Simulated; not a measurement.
# Sb4O8, r2SCAN with spin-orbit coupling: a self-consistent calculation at fixed positions

Program: an electronic-structure code (development build), plane waves with its own PAW datasets. The cell is strained, with displaced atoms. It was generated, and needn't be a real material.

## Input

Lengths are in Å, energies in eV and positions fractional. Keys for the starting density, mixing and convergence are left out.

```yaml
crystal:
  lattice:
    - [-0.030005, 4.861538, 0.013573]
    - [5.931314, -2.468186, -0.00493]
    - [1.329593, -0.023039, -5.366872]
  atoms:
    - { symbol: Sb, position: [0.513573, 0.510945, 0.994121] }
    - { symbol: Sb, position: [0.991583, 0.504798, 0.490962] }
    - { symbol: Sb, position: [0.29664, 0.001904, 0.744785] }
    - { symbol: Sb, position: [0.716289, 0.003155, 0.249171] }
    - { symbol: O, position: [0.243062, 0.39775, 0.306951] }
    - { symbol: O, position: [0.85607, 0.616501, 0.172093] }
    - { symbol: O, position: [0.75564, 0.604361, 0.671358] }
    - { symbol: O, position: [0.137482, 0.367458, 0.823826] }
    - { symbol: O, position: [0.517834, 0.196721, 0.033874] }
    - { symbol: O, position: [0.324966, 0.815913, 0.471037] }
    - { symbol: O, position: [0.492822, 0.808772, 0.968557] }
    - { symbol: O, position: [0.68523, 0.191731, 0.534965] }
kpoints:
  mp_grid: { grid: [4, 3, 4], shift: [0.0, 0.0, 0.0] }
magnetization:
  noncollinear: true
  spin_orbit: true
scf:
  occupations: { method: gaussian, width: 0.0388 }
hamiltonian:
  pseudopotentials: { kind: paw_fr }
  xc: r2scan
basis:
  ecutwfc: 500
```

## Result

- Free energy: -30498.2248 eV per cell, -2541.5187 eV per atom (its zero depends on the PAW datasets)
- Energy extrapolated to zero smearing: -30498.2248 eV per cell
- Valence electrons: 108
- k-points at the start of the run: 26
- Spin: spinor wavefunctions, with every site's spin moment under 0.01 μB

Electrons near each atom are the smooth valence density's integral over a sphere (radii in Å: Sb 1.40, O 0.95). The spheres may overlap, only waves up to 11 Å⁻¹ are summed, and the values aren't ionic charges.

| Atom | Electrons |
|---|---|
| Sb 1 | 13.98 |
| Sb 2 | 13.91 |
| Sb 3 | 13.12 |
| Sb 4 | 13.07 |
| O 5 | 5.78 |
| O 6 | 5.86 |
| O 7 | 5.84 |
| O 8 | 5.71 |
| O 9 | 5.81 |
| O 10 | 5.83 |
| O 11 | 5.85 |
| O 12 | 5.86 |

Long-wave Fourier components of the smooth valence density, as the integral over the cell of the density times exp(-iG·r), in electrons:

| h k l | d, Å | Re | Im |
|---|---|---|---|
| 0 1 0 | 5.743 | -8.67 | 0.26 |
| 0 0 1 | 5.367 | 0.20 | -0.36 |
| 0 1 1 | 4.497 | 0.02 | 0.73 |
| 1 -1 0 | 4.494 | -13.3 | -0.75 |
| 1 0 0 | 4.460 | -13.2 | 2.34 |
| 1 -1 -1 | 3.627 | 7.28 | 0.86 |
| 1 0 1 | 3.589 | -6.85 | -1.07 |
| 0 1 -1 | 3.522 | -1.19 | -0.85 |
| 1 0 -1 | 3.290 | -35.4 | 1.81 |
| 1 -1 1 | 3.289 | 37.1 | 1.75 |
| 1 -2 0 | 3.024 | -16.6 | 0.91 |
| 1 1 0 | 2.992 | -15.2 | -2.12 |
| 1 -2 -1 | 2.883 | -26.6 | 0.41 |
| 0 2 0 | 2.872 | 23.2 | -1.68 |

This state isn't known to be the ground state.
